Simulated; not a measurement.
# NaWO3, r2SCAN: a self-consistent calculation at fixed positions

Program: an electronic-structure code (development build), plane waves with its own PAW datasets. The cell is disordered. It was generated, and needn't be a real material.

## Input

Lengths are in Å, energies in eV and positions fractional. Keys for the starting density, mixing and convergence are left out.

```yaml
crystal:
  lattice:
    - [4.203947, -0.118626, 0.823347]
    - [-0.972087, 4.025721, -1.055256]
    - [-0.414304, -0.767635, 3.657245]
  atoms:
    - { symbol: Na, position: [0.229649, 0.757213, 0.703308] }
    - { symbol: W, position: [0.627285, 0.497875, 0.045377] }
    - { symbol: O, position: [0.9741, 0.167674, 0.590174] }
    - { symbol: O, position: [0.541723, 0.149065, 0.395779] }
    - { symbol: O, position: [0.898169, 0.068692, 0.120819] }
kpoints:
  mp_grid: { grid: [5, 5, 5], shift: [0.0, 0.0, 0.0] }
magnetization:
  spin_polarized: false
scf:
  occupations: { method: methfessel_paxton, width: 0.0232 }
  lower_state_search: "off"
hamiltonian:
  pseudopotentials: { kind: paw }
  xc: r2scan
basis:
  ecutwfc: 500
```

## Result

- Free energy: -13579.2517 eV per cell, -2715.8503 eV per atom (its zero depends on the PAW datasets)
- Energy extrapolated to zero smearing: -13579.2517 eV per cell
- Valence electrons: 41
- k-points at the start of the run: 63
- Spin: not polarised

Electrons near each atom are the smooth valence density's integral over a sphere (radii in Å: Na 1.40, W 1.40, O 0.95). The spheres may overlap, only waves up to 11 Å⁻¹ are summed, and the values aren't ionic charges.

| Atom | Electrons |
|---|---|
| Na 1 | 8.57 |
| W 2 | 11.94 |
| O 3 | 5.47 |
| O 4 | 5.54 |
| O 5 | 5.50 |

Long-wave Fourier components of the smooth valence density, as its integral over the cell times exp(-iG·r), in electrons:

| h k l | d, Å | Re | Im |
|---|---|---|---|
| 1 0 0 | 4.089 | -1.48 | 4.44 |
| 0 1 0 | 3.737 | 1.14 | -3.21 |
| 0 0 1 | 3.431 | 1.63 | 0.93 |
| 1 -1 0 | 3.267 | -1.11 | -1.57 |
| 0 1 -1 | 3.264 | -0.75 | 3.68 |
| 1 -1 1 | 2.864 | 7.59 | -8.98 |
| 1 0 -1 | 2.684 | -11.5 | 2.25 |
| 1 0 1 | 2.576 | 6.77 | 10.5 |
| 1 1 0 | 2.432 | 14.4 | -2.04 |
| 1 1 -1 | 2.322 | 1.05 | -7.73 |
| 0 1 1 | 2.136 | -11.6 | 1.06 |
| 1 -1 -1 | 2.061 | 7.42 | 3.30 |
| 2 -1 0 | 2.061 | 1.56 | 16.5 |
| 1 -2 1 | 2.057 | -5.99 | 2.53 |

This state isn't known to be the ground state.
